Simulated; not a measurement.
# C2H4Cl2F2, r2SCAN: a self-consistent calculation at fixed positions

Program: an electronic-structure code (development build), plane waves with its own PAW datasets. The cell matches entry 2013049 of the Crystallography Open Database, at 1.047 times its volume per atom.

## Input

Lengths are in Å, energies in eV and positions fractional. Keys for the starting density, mixing and convergence are left out.

```yaml
crystal:
  lattice:
    - [6.871631, 0.0, 0.0]
    - [0.0, 4.211458, 0.0]
    - [-1.592631, 0.0, 4.842603]
  atoms:
    - { symbol: C, position: [0.1916, 0.8602, 0.3506] }
    - { symbol: C, position: [0.8084, 0.3602, 0.6494] }
    - { symbol: H, position: [0.15, 0.6089, 0.292] }
    - { symbol: H, position: [0.85, 0.1089, 0.708] }
    - { symbol: H, position: [0.265, 0.894, 0.572] }
    - { symbol: H, position: [0.735, 0.394, 0.428] }
    - { symbol: Cl, position: [0.3661, 0.9939, 0.1699] }
    - { symbol: Cl, position: [0.6339, 0.4939, 0.8301] }
    - { symbol: F, position: [0.014, 0.0425, 0.2628] }
    - { symbol: F, position: [0.986, 0.5425, 0.7372] }
kpoints:
  mp_grid: { grid: [3, 4, 4], shift: [0.5, 0.5, 0.0] }
magnetization:
  spin_polarized: false
scf:
  occupations: { method: fermi_dirac }
  lower_state_search: "off"
hamiltonian:
  pseudopotentials: { kind: paw }
  xc: r2scan
basis:
  ecutwfc: 500
```

## Result

- Free energy: -4354.4923 eV per cell, -435.4492 eV per atom (its zero depends on the PAW datasets)
- Energy extrapolated to zero smearing: -4354.4923 eV per cell
- Valence electrons: 40
- k-points at the start of the run: 14
- Spin: not polarised

Electrons near each atom are the smooth valence density's integral over a sphere (radii in Å: C 1.06, H 0.66, Cl 1.28, F 0.96). The spheres may overlap, only waves up to 11 Å⁻¹ are summed, and the values aren't ionic charges.

| Atom | Electrons |
|---|---|
| C 1 | 4.59 |
| C 2 | 4.59 |
| H 3 | 0.85 |
| H 4 | 0.85 |
| H 5 | 0.88 |
| H 6 | 0.88 |
| Cl 7 | 6.31 |
| Cl 8 | 6.31 |
| F 9 | 6.82 |
| F 10 | 6.82 |

Long-wave Fourier components of the smooth valence density, as its integral over the cell times exp(-iG·r), in electrons:

| h k l | d, Å | Re | Im |
|---|---|---|---|
| 1 0 0 | 6.528 | 8.52 | 0.00 |
| 0 0 1 | 4.843 | -1.42 | 0.00 |
| 1 0 -1 | 4.645 | 7.30 | 0.00 |
| 1 1 0 | 3.539 | 5.28 | -10.4 |
| 1 -1 0 | 3.539 | -5.28 | -10.4 |
| 1 0 1 | 3.412 | -15.0 | 0.00 |
| 2 0 0 | 3.264 | 4.87 | 0.00 |
| 2 0 -1 | 3.211 | 0.98 | 0.00 |
| 0 1 1 | 3.178 | 0.70 | -18.1 |
| 0 1 -1 | 3.178 | -0.70 | 18.1 |
| 1 1 -1 | 3.120 | -1.25 | 6.31 |
| 1 -1 -1 | 3.120 | 1.25 | 6.31 |
| 1 1 1 | 2.651 | -3.91 | -6.50 |
| 1 -1 1 | 2.651 | 3.91 | -6.50 |

This state isn't known to be the ground state.
